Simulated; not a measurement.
# Fe4V4P4, a composed functional: a self-consistent calculation at fixed positions

Program: an electronic-structure code (development build), plane waves with its own PAW datasets. The cell is a known structure type with other elements put in, at an estimated volume. It was generated, and needn't be a real material.

## Input

Lengths are in Å, energies in eV and positions fractional. Keys for the starting density, mixing and convergence are left out.

```yaml
crystal:
  lattice:
    - [5.97291002, 0.0, 0.0]
    - [0.0, 3.65460634, 0.0]
    - [0.0, 0.0, 6.81769887]
  atoms:
    - { symbol: Fe, position: [0.1448, 0.25, 0.5613] }
    - { symbol: Fe, position: [0.3552, 0.75, 0.0613] }
    - { symbol: Fe, position: [0.6448, 0.25, 0.9387] }
    - { symbol: Fe, position: [0.8552, 0.75, 0.4387] }
    - { symbol: V, position: [0.0272, 0.25, 0.1715] }
    - { symbol: V, position: [0.4728, 0.75, 0.6715] }
    - { symbol: V, position: [0.5272, 0.25, 0.3285] }
    - { symbol: V, position: [0.9728, 0.75, 0.8285] }
    - { symbol: P, position: [0.7667, 0.25, 0.6237] }
    - { symbol: P, position: [0.7333, 0.75, 0.1237] }
    - { symbol: P, position: [0.2667, 0.25, 0.8763] }
    - { symbol: P, position: [0.2333, 0.75, 0.3763] }
kpoints:
  mp_grid: { grid: [3, 5, 3], shift: [0.5, 0.0, 0.5] }
magnetization:
  spin_polarized: false
scf:
  occupations: { method: methfessel_paxton, width: 0.0103 }
  lower_state_search: "off"
hamiltonian:
  pseudopotentials: { kind: paw }
  xc: { exchange: rpbe, correlation: pbe }
basis:
  ecutwfc: 420
```

## Result

- Free energy: -32652.9092 eV per cell, -2721.0758 eV per atom (its zero depends on the PAW datasets)
- Energy extrapolated to zero smearing: -32652.9091 eV per cell
- Valence electrons: 136
- k-points at the start of the run: 12
- Spin: not polarised

Electrons near each atom are the smooth valence density's integral over a sphere (radii in Å: Fe 1.40, V 1.40, P 1.39). The spheres may overlap, only waves up to 11 Å⁻¹ are summed, and the values aren't ionic charges.

| Atom | Electrons |
|---|---|
| Fe 1 | 16.38 |
| Fe 2 | 16.38 |
| Fe 3 | 16.38 |
| Fe 4 | 16.38 |
| V 5 | 12.25 |
| V 6 | 12.25 |
| V 7 | 12.25 |
| V 8 | 12.25 |
| P 9 | 5.26 |
| P 10 | 5.26 |
| P 11 | 5.26 |
| P 12 | 5.26 |

Long-wave Fourier components of the smooth valence density, as the integral over the cell of the density times exp(-iG·r), in electrons:

| h k l | d, Å | Re | Im |
|---|---|---|---|
| 1 0 1 | 4.493 | -12.5 | 0.00 |
| 1 0 -1 | 4.493 | -12.5 | 0.00 |
| 0 0 2 | 3.409 | 15.5 | 0.00 |
| 0 1 1 | 3.221 | -7.12 | 0.00 |
| 0 1 -1 | 3.221 | 7.12 | 0.00 |
| 2 0 0 | 2.986 | 13.1 | 0.00 |
| 1 0 2 | 2.961 | -23.0 | 0.00 |
| 1 0 -2 | 2.961 | 23.0 | 0.00 |
| 1 1 1 | 2.835 | 25.5 | 0.00 |
| 1 1 -1 | 2.835 | 25.5 | 0.00 |
| 1 -1 1 | 2.835 | -25.5 | 0.00 |
| 1 -1 -1 | 2.835 | -25.5 | 0.00 |
| 2 0 1 | 2.736 | 5.85 | 0.00 |
| 2 0 -1 | 2.736 | -5.85 | 0.00 |

This state isn't known to be the ground state. Spin polarisation was switched off, and a magnetic state may lie much lower.
